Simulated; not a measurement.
# Zn12P12Ca6, PBE: a self-consistent calculation at fixed positions

Program: an electronic-structure code (development build), plane waves with its own PAW datasets. The cell is a slab in vacuum. It was generated, and needn't be a real material.

## Input

Lengths are in Å, energies in eV and positions fractional. Keys for the starting density, mixing and convergence are left out.

```yaml
crystal:
  lattice:
    - [4.068501, 0.0, 0.0]
    - [-0.190033, -6.579946, 0.0]
    - [0.0, 0.0, 36.49663015]
  atoms:
    - { symbol: Zn, position: [0.752665, 0.651505, 0.29028003] }
    - { symbol: Zn, position: [0.298094, 0.656131, 0.39456613] }
    - { symbol: Zn, position: [0.74836, 0.64005, 0.48360067] }
    - { symbol: Zn, position: [0.148558, 0.665122, 0.56932689] }
    - { symbol: Zn, position: [0.71964, 0.707297, 0.67510499] }
    - { symbol: Zn, position: [0.231039, 0.724107, 0.76192462] }
    - { symbol: Zn, position: [0.708417, 0.339379, 0.23289822] }
    - { symbol: Zn, position: [0.261124, 0.373696, 0.32804479] }
    - { symbol: Zn, position: [0.703358, 0.393295, 0.4163836] }
    - { symbol: Zn, position: [0.141012, 0.454841, 0.51431579] }
    - { symbol: Zn, position: [0.759117, 0.431037, 0.61732277] }
    - { symbol: Zn, position: [0.207056, 0.420521, 0.70355267] }
    - { symbol: P, position: [0.731495, 0.255456, 0.30102752] }
    - { symbol: P, position: [0.28729, 0.289538, 0.3815657] }
    - { symbol: P, position: [0.687524, 0.270532, 0.47802582] }
    - { symbol: P, position: [0.234535, 0.329276, 0.57137239] }
    - { symbol: P, position: [0.63458, 0.29999, 0.67580434] }
    - { symbol: P, position: [0.249777, 0.317702, 0.76710179] }
    - { symbol: P, position: [0.775268, 0.808077, 0.2348495] }
    - { symbol: P, position: [0.236858, 0.730976, 0.32539416] }
    - { symbol: P, position: [0.720671, 0.748341, 0.41851425] }
    - { symbol: P, position: [0.283066, 0.785155, 0.50322588] }
    - { symbol: P, position: [0.734236, 0.778888, 0.60887806] }
    - { symbol: P, position: [0.181481, 0.844954, 0.70694613] }
    - { symbol: Ca, position: [0.247991, 0.985599, 0.2656534] }
    - { symbol: Ca, position: [0.866845, 0.006531, 0.36191784] }
    - { symbol: Ca, position: [0.192078, 0.028749, 0.45402516] }
    - { symbol: Ca, position: [0.770678, 0.021783, 0.54980676] }
    - { symbol: Ca, position: [0.238346, 0.018213, 0.63636368] }
    - { symbol: Ca, position: [0.742646, 0.064126, 0.73520448] }
kpoints:
  mp_grid: { grid: [5, 3, 1], shift: [0.5, 0.5, 0.0] }
magnetization:
  spin_polarized: false
scf:
  occupations: { method: gaussian, width: 0.0489 }
  lower_state_search: "off"
hamiltonian:
  pseudopotentials: { kind: paw }
  xc: pbe
efield:
  axis: 3
  dipole_correction: true
basis:
  ecutwfc: 420
```

## Result

- Free energy: -59805.3300 eV per cell, -1993.5110 eV per atom (its zero depends on the PAW datasets)
- Energy extrapolated to zero smearing: -59805.3217 eV per cell
- Valence electrons: 264
- k-points at the start of the run: 8
- Spin: not polarised

Electrons near each atom are the smooth valence density's integral over a sphere (radii in Å: Zn 1.40, P 1.39, Ca 1.40). The spheres may overlap, only waves up to 11 Å⁻¹ are summed, and the values aren't ionic charges.

| Atom | Electrons |
|---|---|
| Zn 1 | 11.46 |
| Zn 2 | 11.74 |
| Zn 3 | 11.62 |
| Zn 4 | 11.51 |
| Zn 5 | 11.30 |
| Zn 6 | 11.19 |
| Zn 7 | 10.86 |
| Zn 8 | 11.88 |
| Zn 9 | 11.62 |
| Zn 10 | 11.65 |
| Zn 11 | 11.35 |
| Zn 12 | 11.43 |
| P 13 | 4.61 |
| P 14 | 5.02 |
| P 15 | 4.61 |
| P 16 | 4.69 |
| P 17 | 4.73 |
| P 18 | 4.24 |
| P 19 | 4.40 |
| P 20 | 4.68 |
| P 21 | 5.00 |
| P 22 | 4.83 |
| P 23 | 4.75 |
| P 24 | 4.79 |
| Ca 25 | 8.68 |
| Ca 26 | 8.63 |
| Ca 27 | 8.67 |
| Ca 28 | 8.50 |
| Ca 29 | 8.55 |
| Ca 30 | 8.66 |

Long-wave Fourier components of the smooth valence density, as its integral over the cell times exp(-iG·r), in electrons:

| h k l | d, Å | Re | Im |
|---|---|---|---|
| 0 0 1 | 36.497 | -145 | -1.26 |
| 0 0 2 | 18.248 | -29.3 | 1.82 |
| 0 0 3 | 12.165 | 38.5 | -3.41 |
| 0 0 4 | 9.124 | 27.8 | 4.01 |
| 0 0 5 | 7.299 | -16.5 | -0.12 |
| 0 1 0 | 6.580 | -33.4 | 13.8 |
| 0 1 1 | 6.476 | 13.5 | -8.08 |
| 0 1 -1 | 6.476 | 33.5 | -12.4 |
| 0 1 2 | 6.190 | -3.82 | 2.39 |
| 0 1 -2 | 6.190 | -9.03 | 5.18 |
| 0 0 6 | 6.083 | -20.5 | -4.34 |
| 0 1 3 | 5.788 | 0.68 | -2.03 |
| 0 1 -3 | 5.788 | -4.44 | -2.36 |
| 0 1 4 | 5.337 | 5.84 | 4.83 |

This state isn't known to be the ground state.
